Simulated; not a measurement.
# Fe2C2O6, BLYP +U: a self-consistent calculation at fixed positions

Program: an electronic-structure code (development build), plane waves with its own PAW datasets. The cell is strained, with displaced atoms. It was generated, and needn't be a real material.

## Input

Lengths are in Å, energies in eV and positions fractional. Keys for the starting density, mixing and convergence are left out.

```yaml
crystal:
  lattice:
    - [4.765584, 0.000611, -0.202791]
    - [-2.382263, 4.229236, 0.19337]
    - [-2.602415, 1.524652, 5.190266]
  atoms:
    - { symbol: Fe, position: [0.994525, 0.995592, 0.996399], spin: 4.0 }
    - { symbol: Fe, position: [0.494984, 0.500184, 0.500764], spin: -4.0 }
    - { symbol: C, position: [0.249945, 0.754801, 0.751548], spin: 0.0 }
    - { symbol: C, position: [0.761029, 0.258741, 0.249427], spin: 0.0 }
    - { symbol: O, position: [0.529007, 0.756815, 0.752092], spin: 0.0 }
    - { symbol: O, position: [0.257628, 0.032748, 0.755614], spin: 0.0 }
    - { symbol: O, position: [0.960464, 0.473438, 0.745579], spin: 0.0 }
    - { symbol: O, position: [0.470198, 0.244056, 0.254406], spin: 0.0 }
    - { symbol: O, position: [0.745098, 0.966691, 0.250951], spin: 0.0 }
    - { symbol: O, position: [0.023972, 0.52017, 0.249976], spin: 0.0 }
kpoints:
  mp_grid: { grid: [5, 5, 4], shift: [0.5, 0.0, 0.5] }
magnetization:
  spin_polarized: true
scf:
  occupations: { method: fermi_dirac }
hamiltonian:
  pseudopotentials: { kind: paw }
  xc: blyp
  hubbard:
    projectors: all-electron-ortho-atomic
    sites: [{ species: Fe, l: d, u: 3.29, j: 0.62 }]
basis:
  ecutwfc: 420
```

## Result

- Free energy: -12891.8006 eV per cell, -1289.1801 eV per atom (its zero depends on the PAW datasets)
- Energy extrapolated to zero smearing: -12891.8006 eV per cell
- Valence electrons: 76
- k-points at the start of the run: 50
- Spin: collinear
- Total spin moment of the cell: about 0.0 μB

Electrons near each atom are the smooth valence density's integral over a sphere (radii in Å: Fe 1.40, C 1.06, O 0.95). The spheres may overlap, only waves up to 11 Å⁻¹ are summed, and the values aren't ionic charges. The spin moments are the program's own, from other spheres that don't overlap.

| Atom | Electrons | Spin moment, μB |
|---|---|---|
| Fe 1 | 15.18 | 3.41 |
| Fe 2 | 15.27 | -3.35 |
| C 3 | 5.23 | 0.00 |
| C 4 | 5.38 | 0.00 |
| O 5 | 5.91 | 0.01 |
| O 6 | 5.88 | 0.00 |
| O 7 | 5.86 | -0.01 |
| O 8 | 5.85 | 0.01 |
| O 9 | 5.84 | 0.00 |
| O 10 | 6.01 | -0.01 |

Long-wave Fourier components of the smooth valence density, as its integral over the cell times exp(-iG·r), in electrons:

| h k l | d, Å | Re | Im |
|---|---|---|---|
| 0 0 1 | 5.041 | -0.04 | 0.35 |
| 1 -1 -1 | 4.092 | -0.50 | -0.51 |
| 0 1 0 | 4.024 | 0.28 | 0.16 |
| 1 0 0 | 3.947 | -0.34 | 0.52 |
| 0 1 1 | 3.761 | 14.0 | 0.99 |
| 1 0 -1 | 3.721 | 13.8 | 0.70 |
| 1 -1 0 | 3.490 | 13.1 | 0.15 |
| 1 -1 -2 | 2.935 | 31.8 | -0.01 |
| 0 1 -1 | 2.757 | 30.7 | 0.06 |
| 1 0 1 | 2.723 | 30.1 | 0.44 |
| 0 0 2 | 2.520 | -6.27 | 0.81 |
| 0 1 2 | 2.513 | -0.04 | 1.55 |
| 1 0 -2 | 2.508 | -0.09 | -0.35 |
| 1 1 0 | 2.427 | 12.1 | 0.20 |

This state isn't known to be the ground state.
